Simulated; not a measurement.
# Dy2Au2, PBE: a self-consistent calculation at fixed positions

Program: an electronic-structure code (development build), plane waves with its own PAW datasets. The cell is a known structure type with other elements put in, at an estimated volume. It was generated, and needn't be a real material.

## Input

Lengths are in Å, energies in eV and positions fractional. Keys for the starting density, mixing and convergence are left out.

```yaml
crystal:
  lattice:
    - [3.55860637, 0.0, 3.55860637]
    - [0.0, 3.55860637, 0.0]
    - [3.55860637, 0.0, -3.55860637]
  symmetry: { detect: false, time_reversal: true }
  atoms:
    - { symbol: Dy, position: [0.0, 0.5, 0.5], spin: 5 }
    - { symbol: Dy, position: [0.5, 0.5, 0.0], spin: 5 }
    - { symbol: Au, position: [0.0, 0.0, 0.0] }
    - { symbol: Au, position: [0.5, 0.0, 0.5] }
kpoints:
  mp_grid: { grid: [4, 5, 4], shift: [0.5, 0.0, 0.5] }
magnetization:
  spin_polarized: true
scf:
  occupations: { method: fermi_dirac }
  lower_state_search: full
hamiltonian:
  pseudopotentials: { kind: paw }
  xc: pbe
basis:
  ecutwfc: 420
```

## Result

- Free energy: -47512.8909 eV per cell, -11878.2227 eV per atom (its zero depends on the PAW datasets)
- Energy extrapolated to zero smearing: -47512.7066 eV per cell
- Valence electrons: 78
- k-points at the start of the run: 40
- Spin: collinear
- Total spin moment of the cell: about 0.0 μB

Electrons near each atom are the smooth valence density's integral over a sphere (radii in Å: Dy 1.40, Au 1.40). The spheres may overlap, only waves up to 11 Å⁻¹ are summed, and the values aren't ionic charges. The spin moments are the program's own, from other spheres that don't overlap.

| Atom | Electrons | Spin moment, μB |
|---|---|---|
| Dy 1 | 17.85 | 4.66 |
| Dy 2 | 17.85 | -4.65 |
| Au 3 | 17.94 | 0.00 |
| Au 4 | 17.93 | 0.00 |

Long-wave Fourier components of the smooth valence density, as its integral over the cell times exp(-iG·r), in electrons:

| h k l | d, Å | Re | Im |
|---|---|---|---|
| 0 1 0 | 3.559 | -1.28 | 0.00 |
| 1 0 1 | 3.559 | -1.28 | 0.00 |
| 1 0 -1 | 3.559 | -1.28 | 0.00 |
| 0 0 2 | 2.516 | 41.4 | 0.00 |
| 1 1 1 | 2.516 | 41.4 | 0.00 |
| 1 1 -1 | 2.516 | 41.4 | 0.00 |
| 1 -1 1 | 2.516 | 41.4 | 0.00 |
| 1 -1 -1 | 2.516 | 41.4 | 0.00 |
| 2 0 0 | 2.516 | 41.4 | 0.00 |
| 0 1 2 | 2.055 | -3.40 | 0.00 |
| 0 1 -2 | 2.055 | -3.40 | 0.00 |
| 2 1 0 | 2.055 | -3.40 | 0.00 |
| 2 -1 0 | 2.055 | -3.40 | 0.00 |
| 0 2 0 | 1.779 | 25.9 | 0.00 |

This state isn't known to be the ground state. An open f shell has many self-consistent states, and a run often ends in a higher one.
